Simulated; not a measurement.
# K2CaMoO6, r2SCAN: a self-consistent calculation at fixed positions

Program: an electronic-structure code (development build), plane waves with its own PAW datasets. The cell is a known structure type with other elements put in, then strained and with its atoms displaced. It was generated, and needn't be a real material.

## Input

Lengths are in Å, energies in eV and positions fractional. Keys for the starting density, mixing and convergence are left out.

```yaml
crystal:
  lattice:
    - [-0.003111, 4.113403, 4.106217]
    - [4.109068, -0.000126, 4.103233]
    - [4.113272, 4.114622, -0.00433]
  atoms:
    - { symbol: K, position: [0.25292, 0.253558, 0.238087] }
    - { symbol: K, position: [0.730283, 0.758672, 0.76492] }
    - { symbol: Ca, position: [0.00522, 0.993415, 0.007057] }
    - { symbol: Mo, position: [0.493968, 0.512814, 0.490654] }
    - { symbol: O, position: [0.728868, 0.265665, 0.272367] }
    - { symbol: O, position: [0.267831, 0.71935, 0.275439] }
    - { symbol: O, position: [0.279411, 0.718825, 0.742842] }
    - { symbol: O, position: [0.725389, 0.282723, 0.727445] }
    - { symbol: O, position: [0.28236, 0.278516, 0.709387] }
    - { symbol: O, position: [0.729739, 0.735704, 0.259716] }
kpoints:
  mp_grid: { grid: [4, 4, 4], shift: [0.0, 0.5, 0.5] }
magnetization:
  spin_polarized: false
scf:
  occupations: { method: fermi_dirac }
  lower_state_search: "off"
hamiltonian:
  pseudopotentials: { kind: paw }
  xc: r2scan
basis:
  ecutwfc: 500
```

## Result

- Free energy: -13289.6581 eV per cell, -1328.9658 eV per atom (its zero depends on the PAW datasets)
- Energy extrapolated to zero smearing: -13289.5267 eV per cell
- Valence electrons: 78
- k-points at the start of the run: 32
- Spin: not polarised

Electrons near each atom are the smooth valence density's integral over a sphere (radii in Å: K 1.40, Ca 1.40, Mo 1.40, O 0.95). The spheres may overlap, only waves up to 11 Å⁻¹ are summed, and the values aren't ionic charges.

| Atom | Electrons |
|---|---|
| K 1 | 7.87 |
| K 2 | 7.87 |
| Ca 3 | 8.86 |
| Mo 4 | 14.19 |
| O 5 | 5.66 |
| O 6 | 5.75 |
| O 7 | 5.68 |
| O 8 | 5.63 |
| O 9 | 5.70 |
| O 10 | 5.69 |

Long-wave Fourier components of the smooth valence density, as its integral over the cell times exp(-iG·r), in electrons:

| h k l | d, Å | Re | Im |
|---|---|---|---|
| 0 0 1 | 4.751 | -5.99 | -1.08 |
| 1 0 0 | 4.749 | -8.73 | -0.60 |
| 0 1 0 | 4.745 | -7.76 | 1.17 |
| 1 1 1 | 4.744 | -6.54 | -0.44 |
| 1 0 1 | 4.114 | 14.7 | -0.44 |
| 0 1 1 | 4.113 | 14.7 | 0.76 |
| 1 1 0 | 4.107 | 14.8 | 0.70 |
| 1 1 2 | 2.909 | 14.0 | 1.72 |
| 1 0 -1 | 2.909 | 14.4 | 1.74 |
| 1 -1 0 | 2.908 | 14.5 | 1.82 |
| 0 1 -1 | 2.907 | 14.5 | 1.20 |
| 2 1 1 | 2.906 | 14.3 | 0.11 |
| 1 2 1 | 2.904 | 14.2 | -0.72 |
| 0 1 2 | 2.481 | -2.40 | -0.68 |

This state isn't known to be the ground state.
